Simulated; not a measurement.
# Pt5Na, r2SCAN: a self-consistent calculation at fixed positions

Program: an electronic-structure code (development build), plane waves with its own PAW datasets. The cell is a known structure type with other elements put in, then strained and with its atoms displaced. It was generated, and needn't be a real material.

## Input

Lengths are in Å, energies in eV and positions fractional. Keys for the starting density, mixing and convergence are left out.

```yaml
crystal:
  lattice:
    - [5.214229, -0.028203, -0.038876]
    - [-2.631539, 4.496623, 0.003117]
    - [-0.031435, -0.015239, 4.295011]
  atoms:
    - { symbol: Pt, position: [0.514209, 0.009581, 0.496229] }
    - { symbol: Pt, position: [0.491174, 0.509222, 0.531774] }
    - { symbol: Pt, position: [0.997129, 0.511979, 0.518649] }
    - { symbol: Pt, position: [0.326818, 0.669395, 0.99891] }
    - { symbol: Pt, position: [0.643879, 0.307162, 0.991242] }
    - { symbol: Na, position: [0.015901, 0.008441, 0.997193] }
kpoints:
  mp_grid: { grid: [4, 4, 4], shift: [0.5, 0.5, 0.0] }
magnetization:
  spin_polarized: false
scf:
  occupations: { method: fermi_dirac, width: 0.1411 }
  lower_state_search: "off"
hamiltonian:
  pseudopotentials: { kind: paw }
  xc: r2scan
basis:
  ecutwfc: 500
```

## Result

- Free energy: -64172.8928 eV per cell, -10695.4821 eV per atom (its zero depends on the PAW datasets)
- Energy extrapolated to zero smearing: -64172.7410 eV per cell
- Valence electrons: 99
- k-points at the start of the run: 32
- Spin: not polarised

Electrons near each atom are the smooth valence density's integral over a sphere (radii in Å: Pt 1.40, Na 1.40). The spheres may overlap, only waves up to 11 Å⁻¹ are summed, and the values aren't ionic charges.

| Atom | Electrons |
|---|---|
| Pt 1 | 17.40 |
| Pt 2 | 17.32 |
| Pt 3 | 17.32 |
| Pt 4 | 17.25 |
| Pt 5 | 17.24 |
| Na 6 | 8.37 |

Long-wave Fourier components of the smooth valence density, as its integral over the cell times exp(-iG·r), in electrons:

| h k l | d, Å | Re | Im |
|---|---|---|---|
| 1 -1 0 | 4.528 | -21.8 | 0.05 |
| 1 0 0 | 4.486 | -21.8 | -1.45 |
| 0 1 0 | 4.482 | -18.3 | -0.25 |
| 0 0 1 | 4.295 | -5.90 | 5.05 |
| 1 -1 -1 | 3.131 | 5.74 | -2.00 |
| 1 0 -1 | 3.128 | 5.80 | -1.46 |
| 0 1 -1 | 3.112 | 7.90 | 2.10 |
| 1 -1 1 | 3.102 | 6.43 | -0.15 |
| 0 1 1 | 3.090 | 8.42 | -5.73 |
| 1 0 1 | 3.077 | 5.20 | -3.32 |
| 2 -1 0 | 2.607 | 15.3 | -2.57 |
| 1 -2 0 | 2.605 | 15.2 | -1.35 |
| 1 1 0 | 2.580 | 14.9 | 3.96 |
| 2 -2 0 | 2.264 | 22.1 | 1.98 |

This state isn't known to be the ground state.
